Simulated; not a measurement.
# C2Pr2Rb2Se6, a composed functional: a self-consistent calculation at fixed positions

Program: an electronic-structure code (development build), plane waves with its own PAW datasets. The cell is a known structure type with other elements put in, at an estimated volume. It was generated, and needn't be a real material.

## Input

Lengths are in Å, energies in eV and positions fractional. Keys for the starting density, mixing and convergence are left out.

```yaml
crystal:
  lattice:
    - [4.103989, 0.0, 0.0]
    - [2.051994, -7.444616, 0.0]
    - [0.0, 0.0, -10.636071]
  atoms:
    - { symbol: C, position: [0.45597, 0.08806, 0.75] }
    - { symbol: C, position: [0.54403, 0.91194, 0.25] }
    - { symbol: Pr, position: [0.0, 0.0, 0.0] }
    - { symbol: Pr, position: [0.0, 0.0, 0.5] }
    - { symbol: Rb, position: [0.74318, 0.51364, 0.75] }
    - { symbol: Rb, position: [0.25682, 0.48636, 0.25] }
    - { symbol: Se, position: [0.37525, 0.2495, 0.95087] }
    - { symbol: Se, position: [0.62475, 0.7505, 0.45087] }
    - { symbol: Se, position: [0.62475, 0.7505, 0.04913] }
    - { symbol: Se, position: [0.37525, 0.2495, 0.54913] }
    - { symbol: Se, position: [0.0619, 0.8762, 0.75] }
    - { symbol: Se, position: [0.9381, 0.1238, 0.25] }
kpoints:
  mp_grid: { grid: [5, 3, 2], shift: [0.0, 0.5, 0.5] }
magnetization:
  spin_polarized: false
scf:
  occupations: { method: fermi_dirac }
  lower_state_search: standard
hamiltonian:
  pseudopotentials: { kind: paw }
  xc: { exchange: r2scan, correlation: pbe }
basis:
  ecutwfc: 500
```

## Result

- Free energy: -53822.8145 eV per cell, -4485.2345 eV per atom (its zero depends on the PAW datasets)
- Energy extrapolated to zero smearing: -53822.5492 eV per cell
- Valence electrons: 148
- k-points at the start of the run: 8
- Spin: not polarised

Electrons near each atom are the smooth valence density's integral over a sphere (radii in Å: C 1.06, Pr 1.40, Rb 1.40, Se 1.40). The spheres may overlap, only waves up to 11 Å⁻¹ are summed, and the values aren't ionic charges.

| Atom | Electrons |
|---|---|
| C 1 | 3.07 |
| C 2 | 3.07 |
| Pr 3 | 10.42 |
| Pr 4 | 10.42 |
| Rb 5 | 7.48 |
| Rb 6 | 7.48 |
| Se 7 | 15.08 |
| Se 8 | 15.08 |
| Se 9 | 15.08 |
| Se 10 | 15.08 |
| Se 11 | 15.03 |
| Se 12 | 15.03 |

Long-wave Fourier components of the smooth valence density, as its integral over the cell times exp(-iG·r), in electrons:

| h k l | d, Å | Re | Im |
|---|---|---|---|
| 0 1 0 | 7.445 | 34.3 | 0.00 |
| 0 1 1 | 6.099 | -0.28 | 0.00 |
| 0 1 -1 | 6.099 | 0.28 | 0.00 |
| 0 0 2 | 5.318 | 17.0 | 0.00 |
| 0 1 2 | 4.327 | 4.64 | 0.00 |
| 0 1 -2 | 4.327 | 4.64 | 0.00 |
| 1 0 0 | 3.956 | -3.12 | 0.00 |
| 1 1 0 | 3.956 | -3.12 | 0.00 |
| 0 2 0 | 3.722 | -21.8 | 0.00 |
| 1 0 1 | 3.708 | 10.9 | 0.00 |
| 1 0 -1 | 3.708 | -10.9 | 0.00 |
| 1 1 1 | 3.708 | -10.9 | 0.00 |
| 1 1 -1 | 3.708 | 10.9 | 0.00 |
| 0 2 1 | 3.513 | -17.8 | 0.00 |

This state isn't known to be the ground state.
